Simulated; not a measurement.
# Ni2P2Pr, r2SCAN +U: a self-consistent calculation at fixed positions

Program: an electronic-structure code (development build), plane waves with its own PAW datasets. The cell matches entry 1538580 of the Crystallography Open Database, at 0.973 times its volume per atom.

## Input

Lengths are in Å, energies in eV and positions fractional. Keys for the starting density, mixing and convergence are left out.

```yaml
crystal:
  lattice:
    - [-1.95818484, 1.95818484, 4.70370664]
    - [1.95818484, -1.95818484, 4.70370664]
    - [1.95818484, 1.95818484, -4.70370664]
  atoms:
    - { symbol: Ni, position: [0.75, 0.25, 0.5], spin: 2.0 }
    - { symbol: Ni, position: [0.25, 0.75, 0.5], spin: 2.0 }
    - { symbol: P, position: [0.375, 0.375, 0.0], spin: 0.0 }
    - { symbol: P, position: [0.625, 0.625, 0.0], spin: 0.0 }
    - { symbol: Pr, position: [0.0, 0.0, 0.0], spin: 2.0 }
kpoints:
  mp_grid: { grid: [5, 5, 6], shift: [0.0, 0.0, 0.5] }
magnetization:
  spin_polarized: true
scf:
  occupations: { method: fermi_dirac, width: 0.0112 }
hamiltonian:
  pseudopotentials: { kind: paw }
  xc: r2scan
  hubbard:
    projectors: all-electron-ortho-atomic
    sites:
      - { species: Ni, l: d, u_eff: 3.56 }
      - { species: Pr, l: f, u_eff: 5.47 }
basis:
  ecutwfc: 500
```

## Result

- Free energy: -20159.1240 eV per cell, -4031.8248 eV per atom (its zero depends on the PAW datasets)
- Energy extrapolated to zero smearing: -20159.1237 eV per cell
- Valence electrons: 59
- k-points at the start of the run: 45
- Spin: collinear
- Total spin moment of the cell: about 2.0 μB

Electrons near each atom are the smooth valence density's integral over a sphere (radii in Å: Ni 1.38, P 1.39, Pr 1.40). The spheres may overlap, only waves up to 11 Å⁻¹ are summed, and the values aren't ionic charges. The spin moments are the program's own, from other spheres that don't overlap.

| Atom | Electrons | Spin moment, μB |
|---|---|---|
| Ni 1 | 18.23 | -0.02 |
| Ni 2 | 18.23 | -0.02 |
| P 3 | 4.99 | -0.01 |
| P 4 | 4.99 | -0.01 |
| Pr 5 | 10.49 | 2.00 |

Long-wave Fourier components of the smooth valence density, as its integral over the cell times exp(-iG·r), in electrons:

| h k l | d, Å | Re | Im |
|---|---|---|---|
| 1 1 -1 | 4.704 | -23.1 | 0.00 |
| 0 1 0 | 3.616 | 3.55 | 0.00 |
| 0 1 -1 | 3.616 | 3.55 | 0.00 |
| 1 0 0 | 3.616 | 3.55 | 0.00 |
| 1 0 -1 | 3.616 | 3.55 | 0.00 |
| 0 0 1 | 2.769 | -18.6 | 0.00 |
| 1 -1 0 | 2.769 | -18.6 | 0.00 |
| 1 2 -2 | 2.448 | 5.34 | 0.00 |
| 1 2 -1 | 2.448 | 5.34 | 0.00 |
| 2 1 -2 | 2.448 | 5.34 | 0.00 |
| 2 1 -1 | 2.448 | 5.34 | 0.00 |
| 0 2 -1 | 2.386 | 27.8 | 0.00 |
| 1 1 0 | 2.386 | 27.9 | 0.00 |
| 1 1 -2 | 2.386 | 27.9 | 0.00 |

This state isn't known to be the ground state. An open f shell has many self-consistent states, and a run often ends in a higher one.
